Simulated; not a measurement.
# I2O2Ca4, BLYP with spin-orbit coupling: a self-consistent calculation at fixed positions

Program: an electronic-structure code (development build), plane waves with its own PAW datasets. The cell is a known structure type with other elements put in, then strained and with its atoms displaced. It was generated, and needn't be a real material.

## Input

Lengths are in Å, energies in eV and positions fractional. Keys for the starting density, mixing and convergence are left out.

```yaml
crystal:
  lattice:
    - [1.967328, 3.408161, -0.003089]
    - [-1.971351, 3.410483, -0.001969]
    - [-0.006404, -0.016708, 22.550415]
  atoms:
    - { symbol: I, position: [0.374802, 0.335647, 0.754726] }
    - { symbol: I, position: [0.614383, 0.695333, 0.252058] }
    - { symbol: O, position: [0.111663, 0.933454, 0.002188] }
    - { symbol: O, position: [0.018027, 0.004644, 0.507607] }
    - { symbol: Ca, position: [0.446925, 0.259041, 0.079822] }
    - { symbol: Ca, position: [0.709736, 0.64259, 0.582677] }
    - { symbol: Ca, position: [0.32529, 0.349395, 0.409535] }
    - { symbol: Ca, position: [0.690847, 0.669207, 0.912339] }
kpoints:
  mp_grid: { grid: [5, 5, 1], shift: [0.0, 0.0, 0.5] }
magnetization:
  noncollinear: true
  spin_orbit: true
scf:
  occupations: { method: fermi_dirac }
hamiltonian:
  pseudopotentials: { kind: paw_fr }
  xc: blyp
total_charge: 2
basis:
  ecutwfc: 420
```

## Result

- Free energy: -23509.3042 eV per cell, -2938.6630 eV per atom (its zero depends on the PAW datasets)
- Energy extrapolated to zero smearing: -23509.2497 eV per cell
- Valence electrons: 84
- k-points at the start of the run: 13
- Spin: spinor wavefunctions, with every site's spin moment under 0.01 μB

Electrons near each atom are the smooth valence density's integral over a sphere (radii in Å: I 1.40, O 0.95, Ca 1.40). The spheres may overlap, only waves up to 11 Å⁻¹ are summed, and the values aren't ionic charges.

| Atom | Electrons |
|---|---|
| I 1 | 14.87 |
| I 2 | 14.87 |
| O 3 | 5.37 |
| O 4 | 5.36 |
| Ca 5 | 8.16 |
| Ca 6 | 8.17 |
| Ca 7 | 8.14 |
| Ca 8 | 8.15 |

Long-wave Fourier components of the smooth valence density, as its integral over the cell times exp(-iG·r), in electrons:

| h k l | d, Å | Re | Im |
|---|---|---|---|
| 0 0 1 | 22.550 | 0.46 | 0.21 |
| 0 0 2 | 11.275 | -2.82 | 1.56 |
| 0 0 3 | 7.517 | 0.17 | 0.73 |
| 0 0 4 | 5.638 | 24.0 | -5.61 |
| 0 0 5 | 4.510 | 1.83 | 0.92 |
| 0 0 6 | 3.758 | -38.9 | -2.81 |
| 0 1 0 | 3.412 | -10.7 | 1.87 |
| 1 1 0 | 3.409 | -9.19 | 0.04 |
| 1 0 0 | 3.409 | -19.9 | -0.12 |
| 0 1 -1 | 3.374 | -6.36 | 4.05 |
| 0 1 1 | 3.374 | 12.2 | -2.21 |
| 1 1 -1 | 3.372 | 11.0 | 0.67 |
| 1 0 -1 | 3.371 | -9.89 | -3.52 |
| 1 1 1 | 3.370 | -9.88 | 0.58 |

This state isn't known to be the ground state.
